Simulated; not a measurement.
# Li2Er2O4, PBE: a self-consistent calculation at fixed positions

Program: an electronic-structure code (development build), plane waves with its own PAW datasets. The cell is strained, with displaced atoms. It was generated, and needn't be a real material.

## Input

Lengths are in Å, energies in eV and positions fractional. Keys for the starting density, mixing and convergence are left out.

```yaml
crystal:
  lattice:
    - [0.002418, 4.344823, 0.000447]
    - [4.347845, 0.002418, -0.000553]
    - [2.175769, 2.173105, -5.016382]
  atoms:
    - { symbol: Li, position: [0.509297, 0.533581, 0.987219] }
    - { symbol: Li, position: [0.250057, 0.773913, 0.504132] }
    - { symbol: Er, position: [0.994766, 0.000182, 0.019734], spin: -5.0 }
    - { symbol: Er, position: [0.750841, 0.230698, 0.505238], spin: -5.0 }
    - { symbol: O, position: [0.250526, 0.208869, 0.561248] }
    - { symbol: O, position: [0.974175, 0.470719, 0.035013] }
    - { symbol: O, position: [0.511688, 0.019991, 0.948852] }
    - { symbol: O, position: [0.75578, 0.78677, 0.45326] }
kpoints:
  mp_grid: { grid: [5, 5, 4], shift: [0.5, 0.5, 0.5] }
magnetization:
  spin_polarized: true
scf:
  occupations: { method: fermi_dirac, width: 0.1404 }
  lower_state_search: "off"
hamiltonian:
  pseudopotentials: { kind: paw }
  xc: pbe
basis:
  ecutwfc: 420
```

## Result

- Free energy: -26865.0880 eV per cell, -3358.1360 eV per atom (its zero depends on the PAW datasets)
- Valence electrons: 74
- Spin: collinear
- Total spin moment of the cell: about -6.0 μB

Electrons near each atom are the smooth valence density's integral over a sphere (radii in Å: Li 1.40, Er 1.40, O 0.95). The spheres may overlap, only waves up to 11 Å⁻¹ are summed, and the values aren't ionic charges. The spin moments are the program's own, from other spheres that don't overlap.

| Atom | Electrons | Spin moment, μB |
|---|---|---|
| Li 1 | 2.97 | 0.00 |
| Li 2 | 2.99 | 0.00 |
| Er 3 | 20.37 | -2.87 |
| Er 4 | 20.36 | -2.84 |
| O 5 | 5.74 | -0.05 |
| O 6 | 5.73 | -0.04 |
| O 7 | 5.74 | -0.04 |
| O 8 | 5.76 | -0.04 |

Long-wave Fourier components of the smooth valence density, as its integral over the cell times exp(-iG·r), in electrons:

| h k l | d, Å | Re | Im |
|---|---|---|---|
| 0 0 1 | 5.016 | 0.10 | -0.38 |
| 0 1 1 | 3.990 | 13.6 | 14.1 |
| 0 1 0 | 3.989 | 19.7 | -15.8 |
| 1 0 0 | 3.987 | 14.9 | 16.6 |
| 1 0 1 | 3.987 | 17.6 | -18.1 |
| 1 1 1 | 3.075 | 0.01 | -4.21 |
| 1 -1 0 | 3.072 | -0.14 | 1.93 |
| 0 1 2 | 2.651 | 8.27 | -11.3 |
| 0 1 -1 | 2.651 | 4.56 | 9.80 |
| 1 0 -1 | 2.650 | 8.73 | -6.07 |
| 1 0 2 | 2.650 | 7.44 | 5.62 |
| 1 1 2 | 2.622 | 14.0 | -3.38 |
| 1 1 0 | 2.622 | 13.7 | 0.65 |
| 1 -1 -1 | 2.620 | 13.2 | 1.46 |

This state isn't known to be the ground state. An open f shell has many self-consistent states, and a run often ends in a higher one.
